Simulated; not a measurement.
# Sn2Au2Mg2, a composed functional: a self-consistent calculation at fixed positions

Program: an electronic-structure code (development build), plane waves with its own PAW datasets. The cell is disordered. It was generated, and needn't be a real material.

## Input

Lengths are in Å, energies in eV and positions fractional. Keys for the starting density, mixing and convergence are left out.

```yaml
crystal:
  lattice:
    - [6.257923, -0.879766, 0.085278]
    - [-0.598334, 4.218957, -0.210819]
    - [0.572318, 0.466804, 5.267485]
  atoms:
    - { symbol: Sn, position: [0.036496, 0.545928, 0.796211] }
    - { symbol: Sn, position: [0.794266, 0.929914, 0.042373] }
    - { symbol: Au, position: [0.779867, 0.407867, 0.390174] }
    - { symbol: Au, position: [0.152099, 0.120959, 0.453461] }
    - { symbol: Mg, position: [0.377751, 0.03352, 0.982075] }
    - { symbol: Mg, position: [0.470053, 0.771058, 0.492707] }
kpoints:
  mp_grid: { grid: [3, 5, 4], shift: [0.0, 0.5, 0.5] }
magnetization:
  spin_polarized: false
scf:
  occupations: { method: fermi_dirac, width: 0.0631 }
  lower_state_search: "off"
hamiltonian:
  pseudopotentials: { kind: paw }
  xc: { exchange: { slater: 0.32, rpbe: 0.68 }, correlation: lyp }
basis:
  ecutwfc: 420
```

## Result

- Free energy: -41802.2695 eV per cell, -6967.0449 eV per atom (its zero depends on the PAW datasets)
- Energy extrapolated to zero smearing: -41802.2584 eV per cell
- Valence electrons: 86
- k-points at the start of the run: 30
- Spin: not polarised

Electrons near each atom are the smooth valence density's integral over a sphere (radii in Å: Sn 1.40, Au 1.40, Mg 1.40). The spheres may overlap, only waves up to 11 Å⁻¹ are summed, and the values aren't ionic charges.

| Atom | Electrons |
|---|---|
| Sn 1 | 12.39 |
| Sn 2 | 12.36 |
| Au 3 | 17.87 |
| Au 4 | 17.85 |
| Mg 5 | 8.89 |
| Mg 6 | 8.93 |

Long-wave Fourier components of the smooth valence density, as its integral over the cell times exp(-iG·r), in electrons:

| h k l | d, Å | Re | Im |
|---|---|---|---|
| 1 0 0 | 6.029 | 12.6 | 3.71 |
| 0 0 1 | 5.280 | -13.6 | -6.41 |
| 1 0 1 | 4.229 | 8.70 | 9.64 |
| 0 1 0 | 4.093 | 6.72 | -4.43 |
| 1 -1 0 | 3.941 | -6.21 | -5.18 |
| 1 0 -1 | 3.757 | -12.7 | 0.66 |
| 0 1 1 | 3.325 | 2.94 | 4.07 |
| 1 -1 1 | 3.196 | -7.05 | -5.60 |
| 0 1 -1 | 3.152 | 18.2 | 14.0 |
| 1 -1 -1 | 3.122 | -0.59 | 10.3 |
| 1 1 0 | 3.015 | -11.3 | -21.2 |
| 2 0 0 | 3.015 | -7.81 | 3.49 |
| 2 -1 0 | 2.838 | 1.27 | -10.6 |
| 2 0 1 | 2.763 | 4.10 | 29.1 |

This state isn't known to be the ground state.
